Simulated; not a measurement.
# Na2Cr2S4, r2SCAN +U: a self-consistent calculation at fixed positions

Program: an electronic-structure code (development build), plane waves with its own PAW datasets. The cell matches entry 9012109 of the Crystallography Open Database, at 0.969 times its volume per atom.

## Input

Lengths are in Å, energies in eV and positions fractional. Keys for the starting density, mixing and convergence are left out.

```yaml
crystal:
  lattice:
    - [0.0, 2.03084222, 12.85979719]
    - [-1.75875564, -1.01541122, 12.85979719]
    - [1.75875564, -1.01541122, 12.85979719]
  atoms:
    - { symbol: Na, position: [0.25, 0.25, 0.25] }
    - { symbol: Na, position: [0.75, 0.75, 0.75] }
    - { symbol: Cr, position: [0.0, 0.0, 0.0], spin: 3.0 }
    - { symbol: Cr, position: [0.5, 0.5, 0.5], spin: -3.0 }
    - { symbol: S, position: [0.1331, 0.1331, 0.1331] }
    - { symbol: S, position: [0.6331, 0.6331, 0.6331] }
    - { symbol: S, position: [0.3669, 0.3669, 0.3669] }
    - { symbol: S, position: [0.8669, 0.8669, 0.8669] }
kpoints:
  mp_grid: { grid: [6, 6, 6], shift: [0.0, 0.0, 0.0] }
magnetization:
  spin_polarized: true
scf:
  occupations: { method: fermi_dirac }
hamiltonian:
  pseudopotentials: { kind: paw }
  xc: r2scan
  hubbard:
    projectors: all-electron-ortho-atomic
    sites: [{ species: Cr, l: d, u_eff: 3.49 }]
basis:
  ecutwfc: 500
```

## Result

- Free energy: -13372.1279 eV per cell, -1671.5160 eV per atom (its zero depends on the PAW datasets)
- Energy extrapolated to zero smearing: -13372.1279 eV per cell
- Valence electrons: 70
- k-points at the start of the run: 32
- Spin: collinear
- Total spin moment of the cell: about 0.0 μB

Electrons near each atom are the smooth valence density's integral over a sphere (radii in Å: Na 1.40, Cr 1.40, S 1.32). The spheres may overlap, only waves up to 11 Å⁻¹ are summed, and the values aren't ionic charges. The spin moments are the program's own, from other spheres that don't overlap.

| Atom | Electrons | Spin moment, μB |
|---|---|---|
| Na 1 | 8.35 | 0.00 |
| Na 2 | 8.35 | 0.00 |
| Cr 3 | 13.37 | 2.98 |
| Cr 4 | 13.37 | -2.98 |
| S 5 | 5.52 | 0.14 |
| S 6 | 5.52 | -0.14 |
| S 7 | 5.52 | -0.14 |
| S 8 | 5.52 | 0.14 |

Long-wave Fourier components of the smooth valence density, as its integral over the cell times exp(-iG·r), in electrons:

| h k l | d, Å | Re | Im |
|---|---|---|---|
| 2 2 2 | 6.430 | 14.8 | 0.00 |
| 4 4 4 | 3.215 | 23.2 | 0.00 |
| 1 0 1 | 3.009 | 4.26 | 0.00 |
| 1 1 0 | 3.009 | 4.26 | 0.00 |
| 0 1 1 | 3.009 | 4.26 | 0.00 |
| 1 1 2 | 2.905 | 21.4 | 0.00 |
| 1 2 1 | 2.905 | 21.4 | 0.00 |
| 2 1 1 | 2.905 | 21.4 | 0.00 |
| 3 3 2 | 2.575 | 36.3 | 0.00 |
| 3 2 3 | 2.575 | 36.3 | 0.00 |
| 2 3 3 | 2.575 | 36.3 | 0.00 |
| 3 3 4 | 2.391 | 0.65 | 0.00 |
| 3 4 3 | 2.391 | 0.65 | 0.00 |
| 4 3 3 | 2.391 | 0.65 | 0.00 |

This state isn't known to be the ground state.
